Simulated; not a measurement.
# S4BC, r2SCAN: a self-consistent calculation at fixed positions

Program: an electronic-structure code (development build), plane waves with its own PAW datasets. The cell is a known structure type with other elements put in, at an estimated volume. It was generated, and needn't be a real material.

## Input

Lengths are in Å, energies in eV and positions fractional. Keys for the starting density, mixing and convergence are left out.

```yaml
crystal:
  lattice:
    - [0.0, 5.05843, 0.0]
    - [5.395659, 0.0, 0.0]
    - [2.69783, 2.529215, -4.355068]
  atoms:
    - { symbol: S, position: [0.405, 0.315, 0.77] }
    - { symbol: S, position: [0.825, 0.915, 0.77] }
    - { symbol: S, position: [0.595, 0.085, 0.23] }
    - { symbol: S, position: [0.175, 0.685, 0.23] }
    - { symbol: B, position: [0.5, 0.0, 0.0] }
    - { symbol: C, position: [0.0, 0.0, 0.0] }
kpoints:
  mp_grid: { grid: [4, 4, 4], shift: [0.0, 0.0, 0.5] }
magnetization:
  spin_polarized: false
scf:
  occupations: { method: cold, width: 0.1594 }
  lower_state_search: "off"
hamiltonian:
  pseudopotentials: { kind: paw }
  xc: r2scan
basis:
  ecutwfc: 500
```

## Result

- Free energy: -4027.8959 eV per cell, -671.3160 eV per atom (its zero depends on the PAW datasets)
- Energy extrapolated to zero smearing: -4027.8974 eV per cell
- Valence electrons: 31
- k-points at the start of the run: 17
- Spin: not polarised

Electrons near each atom are the smooth valence density's integral over a sphere (radii in Å: S 1.32, B 1.15, C 1.06). The spheres may overlap, only waves up to 11 Å⁻¹ are summed, and the values aren't ionic charges.

| Atom | Electrons |
|---|---|
| S 1 | 5.37 |
| S 2 | 5.37 |
| S 3 | 5.37 |
| S 4 | 5.37 |
| B 5 | 3.85 |
| C 6 | 3.40 |

Long-wave Fourier components of the smooth valence density, as its integral over the cell times exp(-iG·r), in electrons:

| h k l | d, Å | Re | Im |
|---|---|---|---|
| 0 1 0 | 4.587 | 8.88 | 0.00 |
| 0 1 1 | 4.587 | 8.88 | 0.00 |
| 1 0 0 | 4.374 | -2.05 | 0.00 |
| 1 0 1 | 4.374 | -2.05 | 0.00 |
| 0 0 1 | 4.355 | 7.00 | 0.00 |
| 1 1 1 | 3.690 | -0.25 | 0.00 |
| 1 -1 0 | 3.690 | -0.25 | 0.00 |
| 1 1 0 | 2.816 | 0.64 | 8.30 |
| 1 1 2 | 2.816 | 0.64 | -8.30 |
| 1 -1 1 | 2.816 | 0.64 | 8.30 |
| 1 -1 -1 | 2.816 | 0.64 | -8.30 |
| 0 2 1 | 2.698 | -3.34 | 0.00 |
| 0 1 2 | 2.557 | 1.42 | 0.00 |
| 0 1 -1 | 2.557 | 1.42 | 0.00 |

This state isn't known to be the ground state.
